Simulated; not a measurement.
# Cd2K4Ni4, r2SCANh: a self-consistent calculation at fixed positions

Program: an electronic-structure code (development build), plane waves with its own PAW datasets. The cell is a known structure type with other elements put in, at an estimated volume. It was generated, and needn't be a real material.

## Input

Lengths are in Å, energies in eV and positions fractional. Keys for the starting density, mixing and convergence are left out.

```yaml
crystal:
  lattice:
    - [7.941775, 0.0, 0.0]
    - [0.0, 7.941775, 0.0]
    - [0.0, 0.0, 4.001454]
  atoms:
    - { symbol: Cd, position: [0.0, 0.0, 0.0] }
    - { symbol: Cd, position: [0.5, 0.5, 0.0] }
    - { symbol: K, position: [0.17621, 0.67621, 0.5] }
    - { symbol: K, position: [0.32379, 0.17621, 0.5] }
    - { symbol: K, position: [0.82379, 0.32379, 0.5] }
    - { symbol: K, position: [0.67621, 0.82379, 0.5] }
    - { symbol: Ni, position: [0.3815, 0.8815, 0.0] }
    - { symbol: Ni, position: [0.1185, 0.3815, 0.0] }
    - { symbol: Ni, position: [0.6185, 0.1185, 0.0] }
    - { symbol: Ni, position: [0.8815, 0.6185, 0.0] }
kpoints:
  mp_grid: { grid: [1, 1, 3], shift: [0, 0, 0] }
magnetization:
  spin_polarized: false
scf:
  occupations: { method: fermi_dirac }
hamiltonian:
  pseudopotentials: { kind: paw }
  xc: r2scanh
basis:
  ecutwfc: 500
```

## Result

The hybrid ran on the mesh above. Its free energy and density were then corrected to a 3×3×5 mesh, by adding the change that an r2SCAN run showed between the two meshes.

- Free energy: -46073.6064 eV per cell, -4607.3606 eV per atom (its zero depends on the PAW datasets)
- Valence electrons: 148
- k-points at the start of the run: 2
- Spin: not polarised

Electrons near each atom are the smooth valence density's integral over a sphere (radii in Å: Cd 1.40, K 1.40, Ni 1.38). The spheres may overlap, only waves up to 11 Å⁻¹ are summed, and the values aren't ionic charges.

| Atom | Electrons |
|---|---|
| Cd 1 | 18.65 |
| Cd 2 | 18.65 |
| K 3 | 7.95 |
| K 4 | 7.95 |
| K 5 | 7.95 |
| K 6 | 7.95 |
| Ni 7 | 17.23 |
| Ni 8 | 17.23 |
| Ni 9 | 17.23 |
| Ni 10 | 17.23 |

Long-wave Fourier components of the smooth valence density, as its integral over the cell times exp(-iG·r), in electrons:

| h k l | d, Å | Re | Im |
|---|---|---|---|
| 1 1 0 | 5.616 | -6.61 | 0.00 |
| 1 -1 0 | 5.616 | -6.61 | 0.00 |
| 0 0 1 | 4.002 | 67.9 | 0.00 |
| 0 2 0 | 3.971 | 21.7 | 0.00 |
| 2 0 0 | 3.971 | 21.7 | 0.00 |
| 1 2 0 | 3.552 | 23.2 | 0.00 |
| 1 -2 0 | 3.552 | -23.2 | 0.00 |
| 2 1 0 | 3.552 | -23.2 | 0.00 |
| 2 -1 0 | 3.552 | 23.2 | 0.00 |
| 1 1 1 | 3.259 | 2.06 | 0.00 |
| 1 1 -1 | 3.259 | 2.06 | 0.00 |
| 1 -1 1 | 3.259 | 2.06 | 0.00 |
| 1 -1 -1 | 3.259 | 2.06 | 0.00 |
| 0 2 1 | 2.819 | 41.8 | 0.00 |

This state isn't known to be the ground state.
